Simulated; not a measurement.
# Ir3V, r2SCAN: a self-consistent calculation at fixed positions

Program: an electronic-structure code (development build), plane waves with its own PAW datasets. The cell is a known structure type with other elements put in, at an estimated volume. It was generated, and needn't be a real material.

## Input

Lengths are in Å, energies in eV and positions fractional. Keys for the starting density, mixing and convergence are left out.

```yaml
crystal:
  lattice:
    - [0.0, 3.768876, 0.0]
    - [3.768876, 0.0, 0.0]
    - [1.884438, 1.884438, -3.843783]
  atoms:
    - { symbol: Ir, position: [0.5, 0.5, 0.0] }
    - { symbol: V, position: [0.0, 0.0, 0.0] }
    - { symbol: Ir, position: [0.75, 0.25, 0.5] }
    - { symbol: Ir, position: [0.25, 0.75, 0.5] }
kpoints:
  mp_grid: { grid: [5, 5, 5], shift: [0.0, 0.0, 0.5] }
magnetization:
  spin_polarized: false
scf:
  occupations: { method: fermi_dirac }
  lower_state_search: "off"
hamiltonian:
  pseudopotentials: { kind: paw }
  xc: r2scan
basis:
  ecutwfc: 500
```

## Result

- Free energy: -38765.0295 eV per cell, -9691.2574 eV per atom (its zero depends on the PAW datasets)
- Energy extrapolated to zero smearing: -38764.9889 eV per cell
- Valence electrons: 64
- k-points at the start of the run: 18
- Spin: not polarised

Electrons near each atom are the smooth valence density's integral over a sphere (radii in Å: Ir 1.40, V 1.40). The spheres may overlap, only waves up to 11 Å⁻¹ are summed, and the values aren't ionic charges.

| Atom | Electrons |
|---|---|
| Ir 1 | 16.29 |
| V 2 | 12.57 |
| Ir 3 | 16.34 |
| Ir 4 | 16.34 |

Long-wave Fourier components of the smooth valence density, as its integral over the cell times exp(-iG·r), in electrons:

| h k l | d, Å | Re | Im |
|---|---|---|---|
| 0 0 1 | 3.844 | -2.44 | 0.00 |
| 0 1 0 | 3.384 | -2.02 | 0.00 |
| 0 1 1 | 3.384 | -2.02 | 0.00 |
| 1 0 0 | 3.384 | -2.02 | 0.00 |
| 1 0 1 | 3.384 | -2.02 | 0.00 |
| 1 1 1 | 2.665 | -1.19 | 0.00 |
| 1 -1 0 | 2.665 | -1.19 | 0.00 |
| 1 1 0 | 2.190 | 26.1 | 0.00 |
| 1 1 2 | 2.190 | 26.1 | 0.00 |
| 1 -1 1 | 2.190 | 26.1 | 0.00 |
| 1 -1 -1 | 2.190 | 26.1 | 0.00 |
| 0 1 2 | 2.119 | -0.29 | 0.00 |
| 0 1 -1 | 2.119 | -0.29 | 0.00 |
| 1 0 2 | 2.119 | -0.29 | 0.00 |

This state isn't known to be the ground state.
